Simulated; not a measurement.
# Na6Mo2O6N2, r2SCAN: a self-consistent calculation at fixed positions

Program: an electronic-structure code (development build), plane waves with its own PAW datasets. The cell is disordered. It was generated, and needn't be a real material.

## Input

Lengths are in Å, energies in eV and positions fractional. Keys for the starting density, mixing and convergence are left out.

```yaml
crystal:
  lattice:
    - [6.177678, 1.096652, -0.376296]
    - [1.185845, 6.912936, -0.593393]
    - [-0.0743, 0.099222, 6.92042]
  atoms:
    - { symbol: Na, position: [0.01913, 0.09366, 0.838761] }
    - { symbol: Na, position: [0.926141, 0.564423, 0.853023] }
    - { symbol: Na, position: [0.823697, 0.940382, 0.452534] }
    - { symbol: Na, position: [0.163232, 0.487324, 0.46018] }
    - { symbol: Mo, position: [0.533897, 0.680345, 0.532112] }
    - { symbol: Mo, position: [0.300213, 0.047408, 0.303259] }
    - { symbol: O, position: [0.252089, 0.269545, 0.036947] }
    - { symbol: O, position: [0.566746, 0.335969, 0.595223] }
    - { symbol: O, position: [0.866505, 0.280435, 0.532513] }
    - { symbol: O, position: [0.156568, 0.628983, 0.140596] }
    - { symbol: Na, position: [0.557772, 0.002542, 0.849223] }
    - { symbol: Na, position: [0.497595, 0.459355, 0.943471] }
    - { symbol: "N", position: [0.723955, 0.783412, 0.135844] }
    - { symbol: "N", position: [0.568894, 0.277282, 0.323777] }
    - { symbol: O, position: [0.981285, 0.366927, 0.163471] }
    - { symbol: O, position: [0.314098, 0.825784, 0.019879] }
kpoints:
  mp_grid: { grid: [3, 3, 3], shift: [0.5, 0.0, 0.5] }
magnetization:
  spin_polarized: false
scf:
  occupations: { method: fermi_dirac }
  lower_state_search: "off"
hamiltonian:
  pseudopotentials: { kind: paw }
  xc: r2scan
basis:
  ecutwfc: 500
```

## Result

- Free energy: -23019.3066 eV per cell, -1438.7067 eV per atom (its zero depends on the PAW datasets)
- Energy extrapolated to zero smearing: -23019.0892 eV per cell
- Valence electrons: 128
- k-points at the start of the run: 14
- Spin: not polarised

Electrons near each atom are the smooth valence density's integral over a sphere (radii in Å: Na 1.40, Mo 1.40, O 0.95, N 1.02). The spheres may overlap, only waves up to 11 Å⁻¹ are summed, and the values aren't ionic charges.

| Atom | Electrons |
|---|---|
| Na 1 | 8.23 |
| Na 2 | 8.28 |
| Na 3 | 8.31 |
| Na 4 | 8.29 |
| Mo 5 | 12.07 |
| Mo 6 | 11.91 |
| O 7 | 5.40 |
| O 8 | 5.41 |
| O 9 | 5.36 |
| O 10 | 5.27 |
| Na 11 | 8.28 |
| Na 12 | 8.23 |
| N 13 | 4.23 |
| N 14 | 4.24 |
| O 15 | 5.29 |
| O 16 | 5.35 |

Long-wave Fourier components of the smooth valence density, as its integral over the cell times exp(-iG·r), in electrons:

| h k l | d, Å | Re | Im |
|---|---|---|---|
| 0 0 1 | 6.896 | -1.47 | -5.32 |
| 0 1 0 | 6.606 | -4.21 | -4.64 |
| 1 0 0 | 5.900 | -7.50 | -4.91 |
| 1 1 0 | 5.403 | -7.76 | -6.66 |
| 0 1 -1 | 4.899 | 0.09 | 4.01 |
| 0 1 1 | 4.651 | -0.26 | -2.22 |
| 1 0 -1 | 4.589 | 20.5 | -10.3 |
| 1 1 -1 | 4.440 | -10.5 | -11.0 |
| 1 0 1 | 4.384 | -10.2 | -14.4 |
| 1 1 1 | 4.088 | -6.10 | 6.49 |
| 1 -1 0 | 3.806 | -0.27 | 7.83 |
| 0 0 2 | 3.448 | 20.7 | 14.0 |
| 1 2 0 | 3.417 | -3.07 | -13.8 |
| 1 -1 1 | 3.333 | -4.79 | -6.73 |

This state isn't known to be the ground state.
